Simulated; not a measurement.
# Li2Ga4Pd2, a composed functional: a self-consistent calculation at fixed positions

Program: an electronic-structure code (development build), plane waves with its own PAW datasets. The cell is strained, with displaced atoms. It was generated, and needn't be a real material.

## Input

Lengths are in Å, energies in eV and positions fractional. Keys for the starting density, mixing and convergence are left out.

```yaml
crystal:
  lattice:
    - [-3.119418, -0.026783, 3.126136]
    - [3.047412, 0.028044, 3.05413]
    - [0.054827, 6.212823, 0.001262]
  atoms:
    - { symbol: Li, position: [0.005151, 0.953881, 0.964521] }
    - { symbol: Li, position: [0.497031, 0.52537, 0.511313] }
    - { symbol: Ga, position: [0.977906, 0.557777, 0.273522] }
    - { symbol: Ga, position: [0.476904, 0.051244, 0.76145] }
    - { symbol: Ga, position: [0.059044, 0.470966, 0.758906] }
    - { symbol: Ga, position: [0.472436, 0.967978, 0.274413] }
    - { symbol: Pd, position: [0.050672, 0.044642, 0.512754] }
    - { symbol: Pd, position: [0.473603, 0.508314, 0.010112] }
kpoints:
  mp_grid: { grid: [3, 3, 2], shift: [0, 0, 0] }
magnetization:
  spin_polarized: false
scf:
  occupations: { method: fermi_dirac }
hamiltonian:
  pseudopotentials: { kind: paw }
  xc:
    exchange: pbe
    correlation: pbe
    exx: { coeff: 0.137, omega: 0.229 }
basis:
  ecutwfc: 420
```

## Result

The hybrid ran on the mesh above. Its free energy and density were then corrected to a 4×4×3 mesh, by adding the change that a PBE run showed between the two meshes.

- Free energy: -29493.9389 eV per cell, -3686.7424 eV per atom (its zero depends on the PAW datasets)
- Valence electrons: 94
- k-points at the start of the run: 10
- Spin: not polarised

Electrons near each atom are the smooth valence density's integral over a sphere (radii in Å: Li 1.40, Ga 1.40, Pd 1.40). The spheres may overlap, only waves up to 11 Å⁻¹ are summed, and the values aren't ionic charges.

| Atom | Electrons |
|---|---|
| Li 1 | 3.08 |
| Li 2 | 3.02 |
| Ga 3 | 12.01 |
| Ga 4 | 12.23 |
| Ga 5 | 12.27 |
| Ga 6 | 12.10 |
| Pd 7 | 17.59 |
| Pd 8 | 17.44 |

Long-wave Fourier components of the smooth valence density, as its integral over the cell times exp(-iG·r), in electrons:

| h k l | d, Å | Re | Im |
|---|---|---|---|
| 0 0 1 | 6.212 | -2.05 | 1.25 |
| 1 0 0 | 4.416 | -1.10 | -12.9 |
| 0 1 0 | 4.314 | -0.52 | -1.63 |
| 1 0 -1 | 3.620 | -26.6 | 0.15 |
| 1 0 1 | 3.579 | -16.7 | 3.22 |
| 0 1 1 | 3.565 | -11.2 | 4.81 |
| 0 1 -1 | 3.522 | -32.0 | 2.06 |
| 0 0 2 | 3.106 | -8.67 | 5.01 |
| 1 1 0 | 3.090 | -10.3 | -3.13 |
| 1 -1 0 | 3.082 | -6.10 | -1.62 |
| 1 -1 -1 | 2.781 | 5.39 | 0.77 |
| 1 1 1 | 2.767 | -0.74 | 8.38 |
| 1 1 -1 | 2.765 | 7.06 | 8.64 |
| 1 -1 1 | 2.742 | -3.10 | 4.15 |

This state isn't known to be the ground state.
